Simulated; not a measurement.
# Sr2Zr2Si2, a composed functional: a self-consistent calculation at fixed positions

Program: an electronic-structure code (development build), plane waves with its own PAW datasets. The cell is a known structure type with other elements put in, at an estimated volume. It was generated, and needn't be a real material.

## Input

Lengths are in Å, energies in eV and positions fractional. Keys for the starting density, mixing and convergence are left out.

```yaml
crystal:
  lattice:
    - [4.203691, 0.0, 0.0]
    - [0.0, 4.203691, 0.0]
    - [0.0, 0.0, 8.204877]
  atoms:
    - { symbol: Sr, position: [0.0, 0.0, 0.0] }
    - { symbol: Sr, position: [0.5, 0.5, 0.0] }
    - { symbol: Zr, position: [0.5, 0.0, 0.64] }
    - { symbol: Zr, position: [0.0, 0.5, 0.36] }
    - { symbol: Si, position: [0.5, 0.0, 0.255] }
    - { symbol: Si, position: [0.0, 0.5, 0.745] }
kpoints:
  mp_grid: { grid: [3, 3, 1], shift: [0, 0, 0] }
magnetization:
  spin_polarized: false
scf:
  occupations: { method: cold, width: 0.0103 }
hamiltonian:
  pseudopotentials: { kind: paw }
  xc:
    exchange: pbe
    correlation: pbe
    exx: { coeff: 0.485, omega: 0.293 }
basis:
  ecutwfc: 420
```

## Result

The hybrid ran on the mesh above. Its free energy and density were then corrected to a 4×4×3 mesh, by adding the change that a PBE run showed between the two meshes.

- Free energy: -16746.8063 eV per cell, -2791.1344 eV per atom (its zero depends on the PAW datasets)
- Valence electrons: 52
- k-points at the start of the run: 3
- Spin: not polarised

Electrons near each atom are the smooth valence density's integral over a sphere (radii in Å: Sr 1.40, Zr 1.40, Si 1.40). The spheres may overlap, only waves up to 11 Å⁻¹ are summed, and the values aren't ionic charges.

| Atom | Electrons |
|---|---|
| Sr 1 | 8.34 |
| Sr 2 | 8.34 |
| Zr 3 | 9.55 |
| Zr 4 | 9.55 |
| Si 5 | 3.30 |
| Si 6 | 3.30 |

Long-wave Fourier components of the smooth valence density, as its integral over the cell times exp(-iG·r), in electrons:

| h k l | d, Å | Re | Im |
|---|---|---|---|
| 0 0 1 | 8.205 | 3.77 | 0.00 |
| 0 0 2 | 4.102 | 5.34 | 0.00 |
| 0 1 1 | 3.741 | 0.00 | 7.41 |
| 0 1 -1 | 3.741 | 0.00 | -7.41 |
| 1 0 1 | 3.741 | 0.00 | -7.41 |
| 1 0 -1 | 3.741 | 0.00 | 7.41 |
| 1 1 0 | 2.973 | -4.28 | 0.00 |
| 1 -1 0 | 2.973 | -4.28 | 0.00 |
| 0 1 2 | 2.936 | 0.00 | -10.9 |
| 0 1 -2 | 2.936 | 0.00 | 10.9 |
| 1 0 2 | 2.936 | 0.00 | 10.9 |
| 1 0 -2 | 2.936 | 0.00 | -10.9 |
| 1 1 1 | 2.795 | 15.0 | 0.00 |
| 1 1 -1 | 2.795 | 15.0 | 0.00 |

This state isn't known to be the ground state.
